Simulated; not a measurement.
# Cl4Bi2Ag2S2, a composed functional: a self-consistent calculation at fixed positions

Program: an electronic-structure code (development build), plane waves with its own PAW datasets. The cell is a slab in vacuum. It was generated, and needn't be a real material.

## Input

Lengths are in Å, energies in eV and positions fractional. Keys for the starting density, mixing and convergence are left out.

```yaml
crystal:
  lattice:
    - [7.124142, 0.0, 0.0]
    - [1.125618, -3.846238, 0.0]
    - [0.0, 0.0, 25.32781964]
  atoms:
    - { symbol: Cl, position: [0.310114, 0.335713, 0.48955648] }
    - { symbol: Cl, position: [0.690358, 0.618901, 0.66440064] }
    - { symbol: Cl, position: [0.684984, 0.655725, 0.53388047] }
    - { symbol: Cl, position: [0.307298, 0.350998, 0.35469326] }
    - { symbol: Bi, position: [0.421275, 0.250304, 0.60078655] }
    - { symbol: Bi, position: [0.58907, 0.677582, 0.42858438] }
    - { symbol: Ag, position: [0.999055, 0.976689, 0.51090532] }
    - { symbol: Ag, position: [0.002745, 0.988926, 0.33559936] }
    - { symbol: S, position: [0.161981, 0.889894, 0.59727167] }
    - { symbol: S, position: [0.850318, 0.073034, 0.42262571] }
kpoints:
  mp_grid: { grid: [3, 5, 1], shift: [0.0, 0.0, 0.0] }
magnetization:
  spin_polarized: false
scf:
  occupations: { method: fermi_dirac }
  lower_state_search: "off"
hamiltonian:
  pseudopotentials: { kind: paw }
  xc:
    exchange: { pbe: { weight: 1.0, kappa: 1.06, mu: 0.1918 } }
    correlation: pbe
efield:
  axis: 3
  dipole_correction: true
  amplitude: 0.218
basis:
  ecutwfc: 420
```

## Result

- Free energy: -45951.2463 eV per cell, -4595.1246 eV per atom (its zero depends on the PAW datasets)
- Energy extrapolated to zero smearing: -45951.2248 eV per cell
- Valence electrons: 108
- k-points at the start of the run: 8
- Spin: not polarised

Electrons near each atom are the smooth valence density's integral over a sphere (radii in Å: Cl 1.28, Bi 1.40, Ag 1.40, S 1.32). The spheres may overlap, only waves up to 11 Å⁻¹ are summed, and the values aren't ionic charges.

| Atom | Electrons |
|---|---|
| Cl 1 | 6.16 |
| Cl 2 | 6.07 |
| Cl 3 | 6.14 |
| Cl 4 | 6.13 |
| Bi 5 | 12.52 |
| Bi 6 | 12.55 |
| Ag 7 | 17.97 |
| Ag 8 | 17.85 |
| S 9 | 5.25 |
| S 10 | 5.35 |

Long-wave Fourier components of the smooth valence density, as its integral over the cell times exp(-iG·r), in electrons:

| h k l | d, Å | Re | Im |
|---|---|---|---|
| 0 0 1 | 25.328 | -85.3 | -10.4 |
| 0 0 2 | 12.664 | 35.8 | 9.36 |
| 0 0 3 | 8.443 | 3.47 | 2.60 |
| 1 0 0 | 6.837 | 9.14 | 0.13 |
| 1 0 1 | 6.601 | -5.78 | -16.3 |
| 1 0 -1 | 6.601 | -4.59 | 15.5 |
| 0 0 4 | 6.332 | -10.4 | -13.3 |
| 1 0 2 | 6.016 | -5.28 | 16.7 |
| 1 0 -2 | 6.016 | 3.04 | -13.7 |
| 1 0 3 | 5.313 | 11.8 | -1.63 |
| 1 0 -3 | 5.313 | -12.9 | -5.41 |
| 0 0 5 | 5.066 | -5.42 | 11.9 |
| 1 0 4 | 4.646 | -3.05 | -14.9 |
| 1 0 -4 | 4.646 | 29.3 | 24.3 |

This state isn't known to be the ground state.
